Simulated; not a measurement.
# TlSe2Ni2, a composed functional: a self-consistent calculation at fixed positions

Program: an electronic-structure code (development build), plane waves with its own PAW datasets. The cell is a crystal's, with a point defect. It was generated, and needn't be a real material.

## Input

Lengths are in Å, energies in eV and positions fractional. Keys for the starting density, mixing and convergence are left out.

```yaml
crystal:
  lattice:
    - [0.053048, 3.901581, -0.003195]
    - [3.924305, 0.053048, -0.015796]
    - [2.015923, 1.982825, -6.727078]
  atoms:
    - { symbol: Tl, position: [0.363696, 0.342656, 0.282617] }
    - { symbol: Se, position: [0.601432, 0.61778, 0.715028] }
    - { symbol: Se, position: [0.952629, 0.980769, 0.01446] }
    - { symbol: Ni, position: [0.782489, 0.265404, 0.496972], spin: 2.0 }
    - { symbol: Ni, position: [0.292098, 0.779579, 0.491114], spin: 2.0 }
kpoints:
  mp_grid: { grid: [3, 3, 2], shift: [0, 0, 0] }
magnetization:
  spin_polarized: true
scf:
  occupations: { method: fermi_dirac }
hamiltonian:
  pseudopotentials: { kind: paw }
  xc: { exchange: pbe, correlation: pbe, exx: { coeff: 0.056 } }
basis:
  ecutwfc: 420
```

## Result

The hybrid ran on the mesh above. Its free energy and density were then corrected to a 5×5×3 mesh, by adding the change that a PBE run showed between the two meshes.

- Free energy: -34059.2195 eV per cell, -6811.8439 eV per atom (its zero depends on the PAW datasets)
- Valence electrons: 81
- k-points at the start of the run: 10
- Spin: collinear
- Total spin moment of the cell: about 0.7 μB

Electrons near each atom are the smooth valence density's integral over a sphere (radii in Å: Tl 1.40, Se 1.40, Ni 1.38). The spheres may overlap, only waves up to 11 Å⁻¹ are summed, and the values aren't ionic charges. The spin moments are the program's own, from other spheres that don't overlap.

| Atom | Electrons | Spin moment, μB |
|---|---|---|
| Tl 1 | 11.53 | 0.00 |
| Se 2 | 14.96 | 0.05 |
| Se 3 | 14.65 | 0.07 |
| Ni 4 | 17.74 | 0.30 |
| Ni 5 | 17.83 | 0.28 |

Long-wave Fourier components of the smooth valence density, as the integral over the cell of the density times exp(-iG·r), in electrons:

| h k l | d, Å | Re | Im |
|---|---|---|---|
| 0 0 1 | 6.717 | -24.6 | 0.70 |
| 0 1 1 | 3.774 | -0.50 | -4.20 |
| 0 1 0 | 3.758 | -0.10 | 2.52 |
| 1 0 1 | 3.747 | 2.36 | -2.03 |
| 1 0 0 | 3.744 | -4.43 | 4.75 |
| 0 0 2 | 3.359 | 22.5 | -1.78 |
| 0 1 2 | 2.963 | 26.8 | -0.18 |
| 1 0 2 | 2.943 | 27.3 | 1.97 |
| 0 1 -1 | 2.939 | 23.8 | 6.26 |
| 1 0 -1 | 2.939 | 25.1 | 7.48 |
| 1 1 1 | 2.804 | 0.80 | 16.7 |
| 1 -1 0 | 2.729 | 0.34 | 4.42 |
| 1 1 2 | 2.594 | 26.9 | -3.12 |
| 1 1 0 | 2.582 | 32.4 | -9.34 |

This state isn't known to be the ground state. The atoms' spin moments are those before the correction to the finer mesh.
